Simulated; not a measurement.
# Cl4BIn, PBE: a self-consistent calculation at fixed positions

Program: an electronic-structure code (development build), plane waves with its own PAW datasets. The cell is a known structure type with other elements put in, at an estimated volume. It was generated, and needn't be a real material.

## Input

Lengths are in Å, energies in eV and positions fractional. Keys for the starting density, mixing and convergence are left out.

```yaml
crystal:
  lattice:
    - [0.0, 4.082275, 4.082275]
    - [4.082275, 0.0, 4.082275]
    - [4.082275, 4.082275, 0.0]
  atoms:
    - { symbol: Cl, position: [0.625, 0.625, 0.625] }
    - { symbol: Cl, position: [0.125, 0.625, 0.625] }
    - { symbol: Cl, position: [0.625, 0.625, 0.125] }
    - { symbol: Cl, position: [0.625, 0.125, 0.625] }
    - { symbol: B, position: [0.0, 0.0, 0.0] }
    - { symbol: In, position: [0.25, 0.25, 0.25] }
kpoints:
  mp_grid: { grid: [4, 4, 4], shift: [0.0, 0.0, 0.0] }
magnetization:
  spin_polarized: false
scf:
  occupations: { method: methfessel_paxton, width: 0.055 }
  lower_state_search: "off"
hamiltonian:
  pseudopotentials: { kind: paw }
  xc: pbe
basis:
  ecutwfc: 420
```

## Result

- Free energy: -10066.1675 eV per cell, -1677.6946 eV per atom (its zero depends on the PAW datasets)
- Energy extrapolated to zero smearing: -10066.1674 eV per cell
- Valence electrons: 44
- k-points at the start of the run: 8
- Spin: not polarised

Electrons near each atom are the smooth valence density's integral over a sphere (radii in Å: Cl 1.28, B 1.15, In 1.40). The spheres may overlap, only waves up to 11 Å⁻¹ are summed, and the values aren't ionic charges.

| Atom | Electrons |
|---|---|
| Cl 1 | 6.05 |
| Cl 2 | 6.05 |
| Cl 3 | 6.05 |
| Cl 4 | 6.05 |
| B 5 | 1.73 |
| In 6 | 11.15 |

Long-wave Fourier components of the smooth valence density, as its integral over the cell times exp(-iG·r), in electrons:

| h k l | d, Å | Re | Im |
|---|---|---|---|
| 0 0 1 | 4.714 | -5.64 | -2.47 |
| 0 1 0 | 4.714 | -5.64 | -2.47 |
| 1 0 0 | 4.714 | -5.64 | -2.47 |
| 1 1 1 | 4.714 | -5.64 | 2.47 |
| 0 1 1 | 4.082 | -7.67 | 0.00 |
| 1 0 1 | 4.082 | -7.67 | 0.00 |
| 1 1 0 | 4.082 | -7.67 | 0.00 |
| 0 1 -1 | 2.887 | 8.11 | 0.00 |
| 1 0 -1 | 2.887 | 8.11 | 0.00 |
| 1 1 2 | 2.887 | 8.11 | 0.00 |
| 1 2 1 | 2.887 | 8.11 | 0.00 |
| 1 -1 0 | 2.887 | 8.11 | 0.00 |
| 2 1 1 | 2.887 | 8.11 | 0.00 |
| 0 1 2 | 2.462 | 4.18 | 9.76 |

This state isn't known to be the ground state.
